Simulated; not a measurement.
# Na4CI2, r2SCAN: a self-consistent calculation at fixed positions

Program: an electronic-structure code (development build), plane waves with its own PAW datasets. The cell is a known structure type with other elements put in, at an estimated volume. It was generated, and needn't be a real material.

## Input

Lengths are in Å, energies in eV and positions fractional. Keys for the starting density, mixing and convergence are left out.

```yaml
crystal:
  lattice:
    - [0.0, 4.653065, 0.0]
    - [4.653065, 0.0, 0.0]
    - [2.326532, 2.326532, -7.966687]
  atoms:
    - { symbol: Na, position: [0.5, 0.0, 0.0] }
    - { symbol: Na, position: [0.0, 0.5, 0.0] }
    - { symbol: Na, position: [0.1429, 0.1429, 0.7142] }
    - { symbol: Na, position: [0.8571, 0.8571, 0.2858] }
    - { symbol: C, position: [0.0, 0.0, 0.0] }
    - { symbol: I, position: [0.3467, 0.3467, 0.3066] }
    - { symbol: I, position: [0.6533, 0.6533, 0.6934] }
kpoints:
  mp_grid: { grid: [4, 4, 3], shift: [0.5, 0.5, 0.5] }
magnetization:
  spin_polarized: false
scf:
  occupations: { method: fermi_dirac }
  lower_state_search: "off"
hamiltonian:
  pseudopotentials: { kind: paw }
  xc: r2scan
basis:
  ecutwfc: 500
```

## Result

- Free energy: -21262.8530 eV per cell, -3037.5504 eV per atom (its zero depends on the PAW datasets)
- Energy extrapolated to zero smearing: -21262.7164 eV per cell
- Valence electrons: 74
- k-points at the start of the run: 16
- Spin: not polarised

Electrons near each atom are the smooth valence density's integral over a sphere (radii in Å: Na 1.40, C 1.06, I 1.40). The spheres may overlap, only waves up to 11 Å⁻¹ are summed, and the values aren't ionic charges.

| Atom | Electrons |
|---|---|
| Na 1 | 8.46 |
| Na 2 | 8.46 |
| Na 3 | 8.35 |
| Na 4 | 8.35 |
| C 5 | 3.43 |
| I 6 | 15.16 |
| I 7 | 15.16 |

Long-wave Fourier components of the smooth valence density, as its integral over the cell times exp(-iG·r), in electrons:

| h k l | d, Å | Re | Im |
|---|---|---|---|
| 0 0 1 | 7.967 | 6.11 | 0.00 |
| 0 1 1 | 4.466 | -2.24 | 0.00 |
| 1 0 1 | 4.466 | -2.24 | 0.00 |
| 0 1 0 | 4.466 | -2.24 | 0.00 |
| 1 0 0 | 4.466 | -2.24 | 0.00 |
| 0 0 2 | 3.983 | -14.2 | 0.00 |
| 0 1 2 | 3.500 | 12.4 | 0.00 |
| 1 0 2 | 3.500 | 12.4 | 0.00 |
| 0 1 -1 | 3.500 | 12.4 | 0.00 |
| 1 0 -1 | 3.500 | 12.4 | 0.00 |
| 1 1 1 | 3.290 | 24.6 | 0.00 |
| 1 -1 0 | 3.290 | 24.6 | 0.00 |
| 1 1 0 | 3.041 | -21.0 | 0.00 |
| 1 1 2 | 3.041 | -21.0 | 0.00 |

This state isn't known to be the ground state.
